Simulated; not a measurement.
# Si2O4, a composed functional: a self-consistent calculation at fixed positions

Program: an electronic-structure code (development build), plane waves with its own PAW datasets. The cell matches entry 9005797 of the Crystallography Open Database, at 0.989 times its volume per atom.

## Input

Lengths are in Å, energies in eV and positions fractional. Keys for the starting density, mixing and convergence are left out.

```yaml
crystal:
  lattice:
    - [4.16854274, 0.0, 0.0]
    - [0.0, 4.16854274, 0.0]
    - [0.0, 0.0, 2.65782714]
  atoms:
    - { symbol: Si, position: [0.0, 0.0, 0.0] }
    - { symbol: Si, position: [0.5, 0.5, 0.5] }
    - { symbol: O, position: [0.3059, 0.3059, 0.0] }
    - { symbol: O, position: [0.1941, 0.8059, 0.5] }
    - { symbol: O, position: [0.6941, 0.6941, 0.0] }
    - { symbol: O, position: [0.8059, 0.1941, 0.5] }
kpoints:
  mp_grid: { grid: [4, 4, 7], shift: [0.5, 0.5, 0.5] }
magnetization:
  spin_polarized: false
scf:
  occupations: { method: fermi_dirac, width: 0.019 }
  lower_state_search: "off"
hamiltonian:
  pseudopotentials: { kind: paw }
  xc: { exchange: { slater: 0.71, rpw86: 0.29 }, correlation: pbesol }
basis:
  ecutwfc: 420
```

## Result

- Free energy: -3456.1398 eV per cell, -576.0233 eV per atom (its zero depends on the PAW datasets)
- Energy extrapolated to zero smearing: -3456.1398 eV per cell
- Valence electrons: 32
- k-points at the start of the run: 12
- Spin: not polarised

Electrons near each atom are the smooth valence density's integral over a sphere (radii in Å: Si 1.40, O 0.95). The spheres may overlap, only waves up to 11 Å⁻¹ are summed, and the values aren't ionic charges.

| Atom | Electrons |
|---|---|
| Si 1 | 6.65 |
| Si 2 | 6.65 |
| O 3 | 5.97 |
| O 4 | 5.97 |
| O 5 | 5.97 |
| O 6 | 5.97 |

Long-wave Fourier components of the smooth valence density, as its integral over the cell times exp(-iG·r), in electrons:

| h k l | d, Å | Re | Im |
|---|---|---|---|
| 1 1 0 | 2.948 | 3.78 | 0.00 |
| 1 -1 0 | 2.948 | 3.78 | 0.00 |
| 0 1 1 | 2.241 | -4.37 | 0.00 |
| 0 1 -1 | 2.241 | -4.37 | 0.00 |
| 1 0 1 | 2.241 | -4.37 | 0.00 |
| 1 0 -1 | 2.241 | -4.37 | 0.00 |
| 0 2 0 | 2.084 | -9.46 | 0.00 |
| 2 0 0 | 2.084 | -9.46 | 0.00 |
| 1 1 1 | 1.974 | -10.7 | 0.00 |
| 1 1 -1 | 1.974 | -10.7 | 0.00 |
| 1 -1 1 | 1.974 | 10.7 | 0.00 |
| 1 -1 -1 | 1.974 | 10.7 | 0.00 |
| 1 2 0 | 1.864 | 6.78 | 0.00 |
| 1 -2 0 | 1.864 | -6.78 | 0.00 |

This state isn't known to be the ground state.
